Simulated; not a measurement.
# GeMn3, PBE: a self-consistent calculation at fixed positions

Program: an electronic-structure code (development build), plane waves with its own PAW datasets. The cell matches entry 1533527 of the Crystallography Open Database, at 1.028 times its volume per atom.

## Input

Lengths are in Å, energies in eV and positions fractional. Keys for the starting density, mixing and convergence are left out.

```yaml
crystal:
  lattice:
    - [3.837157, 0.0, 0.0]
    - [0.0, 3.837157, 0.0]
    - [0.0, 0.0, 3.837157]
  atoms:
    - { symbol: Ge, position: [0.0, 0.0, 0.0] }
    - { symbol: Mn, position: [0.0, 0.5, 0.5] }
    - { symbol: Mn, position: [0.5, 0.0, 0.5] }
    - { symbol: Mn, position: [0.5, 0.5, 0.0] }
kpoints:
  mp_grid: { grid: [5, 5, 5], shift: [0.5, 0.5, 0.5] }
magnetization:
  spin_polarized: false
scf:
  occupations: { method: fermi_dirac }
  lower_state_search: "off"
hamiltonian:
  pseudopotentials: { kind: paw }
  xc: pbe
basis:
  ecutwfc: 420
```

## Result

- Free energy: -15989.8138 eV per cell, -3997.4534 eV per atom (its zero depends on the PAW datasets)
- Energy extrapolated to zero smearing: -15989.5999 eV per cell
- Valence electrons: 59
- k-points at the start of the run: 10
- Spin: not polarised

Electrons near each atom are the smooth valence density's integral over a sphere (radii in Å: Ge 1.40, Mn 1.40). The spheres may overlap, only waves up to 11 Å⁻¹ are summed, and the values aren't ionic charges.

| Atom | Electrons |
|---|---|
| Ge 1 | 13.15 |
| Mn 2 | 14.51 |
| Mn 3 | 14.51 |
| Mn 4 | 14.51 |

Long-wave Fourier components of the smooth valence density, as the integral over the cell of the density times exp(-iG·r), in electrons:

| h k l | d, Å | Re | Im |
|---|---|---|---|
| 0 0 1 | 3.837 | -0.96 | 0.00 |
| 0 1 0 | 3.837 | -0.96 | 0.00 |
| 1 0 0 | 3.837 | -0.96 | 0.00 |
| 0 1 1 | 2.713 | -0.60 | 0.00 |
| 0 1 -1 | 2.713 | -0.60 | 0.00 |
| 1 0 1 | 2.713 | -0.60 | 0.00 |
| 1 0 -1 | 2.713 | -0.60 | 0.00 |
| 1 1 0 | 2.713 | -0.60 | 0.00 |
| 1 -1 0 | 2.713 | -0.60 | 0.00 |
| 1 1 1 | 2.215 | 32.5 | 0.00 |
| 1 1 -1 | 2.215 | 32.5 | 0.00 |
| 1 -1 1 | 2.215 | 32.5 | 0.00 |
| 1 -1 -1 | 2.215 | 32.5 | 0.00 |
| 0 0 2 | 1.919 | 28.4 | 0.00 |

This state isn't known to be the ground state. Spin polarisation was switched off, and a magnetic state may lie much lower.
